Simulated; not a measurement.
# BrLi2O6, PBE: a self-consistent calculation at fixed positions

Program: an electronic-structure code (development build), plane waves with its own PAW datasets. The cell is a known structure type with other elements put in, at an estimated volume. It was generated, and needn't be a real material.

## Input

Lengths are in Å, energies in eV and positions fractional. Keys for the starting density, mixing and convergence are left out.

```yaml
crystal:
  lattice:
    - [4.996864, 0.0, 0.0]
    - [-2.498427, 4.327408, 0.0]
    - [0.0, 0.0, 4.475026]
  atoms:
    - { symbol: Br, position: [0.0, 0.0, 0.0] }
    - { symbol: Li, position: [0.33333, 0.66667, 0.5] }
    - { symbol: Li, position: [0.66667, 0.33333, 0.5] }
    - { symbol: O, position: [0.3565, 0.0, 0.2677] }
    - { symbol: O, position: [0.0, 0.3565, 0.2677] }
    - { symbol: O, position: [0.6435, 0.6435, 0.2677] }
    - { symbol: O, position: [0.0, 0.6435, 0.7323] }
    - { symbol: O, position: [0.6435, 0.0, 0.7323] }
    - { symbol: O, position: [0.3565, 0.3565, 0.7323] }
kpoints:
  mp_grid: { grid: [4, 4, 4], shift: [0.0, 0.0, 0.5] }
magnetization:
  spin_polarized: false
scf:
  occupations: { method: cold, width: 0.0123 }
  lower_state_search: "off"
hamiltonian:
  pseudopotentials: { kind: paw }
  xc: pbe
basis:
  ecutwfc: 420
```

## Result

- Free energy: -6578.6361 eV per cell, -730.9596 eV per atom (its zero depends on the PAW datasets)
- Energy extrapolated to zero smearing: -6578.6357 eV per cell
- Valence electrons: 49
- k-points at the start of the run: 10
- Spin: not polarised

Electrons near each atom are the smooth valence density's integral over a sphere (radii in Å: Br 1.40, Li 1.40, O 0.95). The spheres may overlap, only waves up to 11 Å⁻¹ are summed, and the values aren't ionic charges.

| Atom | Electrons |
|---|---|
| Br 1 | 5.88 |
| Li 2 | 4.52 |
| Li 3 | 4.52 |
| O 4 | 5.32 |
| O 5 | 5.32 |
| O 6 | 5.32 |
| O 7 | 5.32 |
| O 8 | 5.32 |
| O 9 | 5.32 |

Long-wave Fourier components of the smooth valence density, as its integral over the cell times exp(-iG·r), in electrons:

| h k l | d, Å | Re | Im |
|---|---|---|---|
| 0 0 1 | 4.475 | -3.80 | 0.00 |
| 1 0 0 | 4.327 | -0.71 | 0.00 |
| 0 1 0 | 4.327 | -0.71 | 0.00 |
| 1 -1 0 | 4.327 | -0.71 | 0.00 |
| 0 1 1 | 3.111 | 4.77 | 0.00 |
| 0 1 -1 | 3.111 | 4.77 | 0.00 |
| 1 0 1 | 3.111 | 4.77 | 0.00 |
| 1 0 -1 | 3.111 | 4.77 | 0.00 |
| 1 -1 1 | 3.111 | 4.77 | 0.00 |
| 1 -1 -1 | 3.111 | 4.77 | 0.00 |
| 1 1 0 | 2.498 | -5.87 | 0.00 |
| 1 -2 0 | 2.498 | -5.87 | 0.00 |
| 2 -1 0 | 2.498 | -5.87 | 0.00 |
| 0 0 2 | 2.237 | -15.2 | 0.00 |

This state isn't known to be the ground state.
